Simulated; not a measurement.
# O10Sr2CsTa3, r2SCAN: a self-consistent calculation at fixed positions

Program: an electronic-structure code (development build), plane waves with its own PAW datasets. The cell is disordered. It was generated, and needn't be a real material.

## Input

Lengths are in Å, energies in eV and positions fractional. Keys for the starting density, mixing and convergence are left out.

```yaml
crystal:
  lattice:
    - [6.814629, -0.788758, -0.548282]
    - [0.171562, 5.5652, -0.023665]
    - [0.437799, -0.636083, 6.20095]
  atoms:
    - { symbol: O, position: [0.949115, 0.919865, 0.043781] }
    - { symbol: O, position: [0.880533, 0.126691, 0.235476] }
    - { symbol: O, position: [0.172784, 0.828328, 0.416061] }
    - { symbol: O, position: [0.519744, 0.200264, 0.895712] }
    - { symbol: Sr, position: [0.746285, 0.521825, 0.250046] }
    - { symbol: Sr, position: [0.24691, 0.826047, 0.848161] }
    - { symbol: O, position: [0.927819, 0.588221, 0.827689] }
    - { symbol: O, position: [0.431023, 0.989235, 0.536489] }
    - { symbol: Cs, position: [0.816846, 0.018249, 0.650846] }
    - { symbol: Ta, position: [0.274788, 0.311364, 0.677242] }
    - { symbol: Ta, position: [0.554625, 0.995582, 0.194435] }
    - { symbol: O, position: [0.374336, 0.69474, 0.473993] }
    - { symbol: O, position: [0.479903, 0.592865, 0.012338] }
    - { symbol: O, position: [0.145528, 0.98376, 0.205172] }
    - { symbol: O, position: [0.016539, 0.399484, 0.474766] }
    - { symbol: Ta, position: [0.264804, 0.382717, 0.221358] }
kpoints:
  mp_grid: { grid: [3, 3, 3], shift: [0.0, 0.5, 0.5] }
magnetization:
  spin_polarized: false
scf:
  occupations: { method: fermi_dirac }
  lower_state_search: "off"
hamiltonian:
  pseudopotentials: { kind: paw }
  xc: r2scan
basis:
  ecutwfc: 500
```

## Result

- Free energy: -48293.7696 eV per cell, -3018.3606 eV per atom (its zero depends on the PAW datasets)
- Energy extrapolated to zero smearing: -48293.6476 eV per cell
- Valence electrons: 128
- k-points at the start of the run: 14
- Spin: not polarised

Electrons near each atom are the smooth valence density's integral over a sphere (radii in Å: O 0.95, Sr 1.40, Cs 1.40, Ta 1.40). The spheres may overlap, only waves up to 11 Å⁻¹ are summed, and the values aren't ionic charges.

| Atom | Electrons |
|---|---|
| O 1 | 5.49 |
| O 2 | 5.55 |
| O 3 | 5.49 |
| O 4 | 5.56 |
| Sr 5 | 8.11 |
| Sr 6 | 8.31 |
| O 7 | 5.42 |
| O 8 | 5.64 |
| Cs 9 | 6.79 |
| Ta 10 | 10.83 |
| Ta 11 | 10.85 |
| O 12 | 5.58 |
| O 13 | 5.60 |
| O 14 | 5.56 |
| O 15 | 5.56 |
| Ta 16 | 10.85 |

Long-wave Fourier components of the smooth valence density, as the integral over the cell of the density times exp(-iG·r), in electrons:

| h k l | d, Å | Re | Im |
|---|---|---|---|
| 1 0 0 | 6.858 | -4.21 | -20.0 |
| 0 0 1 | 6.215 | 0.38 | -14.5 |
| 0 1 0 | 5.518 | 9.06 | -2.13 |
| 1 0 -1 | 4.621 | -9.27 | 8.22 |
| 1 0 1 | 4.590 | 1.20 | 9.41 |
| 1 -1 0 | 4.487 | -3.21 | 2.60 |
| 0 1 -1 | 4.358 | 2.80 | 6.25 |
| 1 1 0 | 4.133 | -2.29 | 5.26 |
| 0 1 1 | 3.929 | 0.61 | -1.02 |
| 1 -1 1 | 3.785 | 16.7 | -12.0 |
| 1 1 -1 | 3.579 | 14.8 | 13.0 |
| 1 -1 -1 | 3.507 | 3.53 | -6.27 |
| 2 0 0 | 3.429 | -1.34 | 11.9 |
| 1 1 1 | 3.318 | -0.42 | 1.46 |

This state isn't known to be the ground state.
